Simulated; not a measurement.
# CdCl2, a composed functional: a self-consistent calculation at fixed positions

Program: an electronic-structure code (development build), plane waves with its own PAW datasets. The cell is a known structure type with other elements put in, at an estimated volume. It was generated, and needn't be a real material.

## Input

Lengths are in Å, energies in eV and positions fractional. Keys for the starting density, mixing and convergence are left out.

```yaml
crystal:
  lattice:
    - [3.712379, 0.0, 0.0]
    - [-1.85619, 3.215019, 0.0]
    - [0.0, 0.0, 6.124748]
  atoms:
    - { symbol: Cd, position: [0.0, 0.0, 0.0] }
    - { symbol: Cl, position: [0.33333, 0.66667, 0.25] }
    - { symbol: Cl, position: [0.66667, 0.33333, 0.75] }
kpoints:
  mp_grid: { grid: [6, 6, 3], shift: [0.0, 0.0, 0.0] }
magnetization:
  spin_polarized: false
scf:
  occupations: { method: fermi_dirac, width: 0.0173 }
  lower_state_search: "off"
hamiltonian:
  pseudopotentials: { kind: paw }
  xc: { exchange: r2scan, correlation: pbesol }
basis:
  ecutwfc: 500
```

## Result

- Free energy: -10454.2768 eV per cell, -3484.7589 eV per atom (its zero depends on the PAW datasets)
- Energy extrapolated to zero smearing: -10454.2768 eV per cell
- Valence electrons: 34
- k-points at the start of the run: 17
- Spin: not polarised

Electrons near each atom are the smooth valence density's integral over a sphere (radii in Å: Cd 1.40, Cl 1.28). The spheres may overlap, only waves up to 11 Å⁻¹ are summed, and the values aren't ionic charges.

| Atom | Electrons |
|---|---|
| Cd 1 | 18.58 |
| Cl 2 | 6.25 |
| Cl 3 | 6.25 |

Long-wave Fourier components of the smooth valence density, as the integral over the cell of the density times exp(-iG·r), in electrons:

| h k l | d, Å | Re | Im |
|---|---|---|---|
| 0 0 1 | 6.125 | 17.7 | 0.00 |
| 0 1 0 | 3.215 | 10.2 | 0.00 |
| 1 0 0 | 3.215 | 10.2 | 0.00 |
| 1 -1 0 | 3.215 | 10.2 | 0.00 |
| 0 0 2 | 3.062 | 6.41 | 0.00 |
| 0 1 1 | 2.847 | 18.6 | 0.00 |
| 0 1 -1 | 2.847 | 7.31 | 0.00 |
| 1 0 1 | 2.847 | 7.31 | 0.00 |
| 1 0 -1 | 2.847 | 18.6 | 0.00 |
| 1 -1 1 | 2.847 | 18.6 | 0.00 |
| 1 -1 -1 | 2.847 | 7.31 | 0.00 |
| 0 1 2 | 2.217 | 12.5 | 0.00 |
| 0 1 -2 | 2.217 | 12.3 | 0.00 |
| 1 0 2 | 2.217 | 12.3 | 0.00 |

This state isn't known to be the ground state.
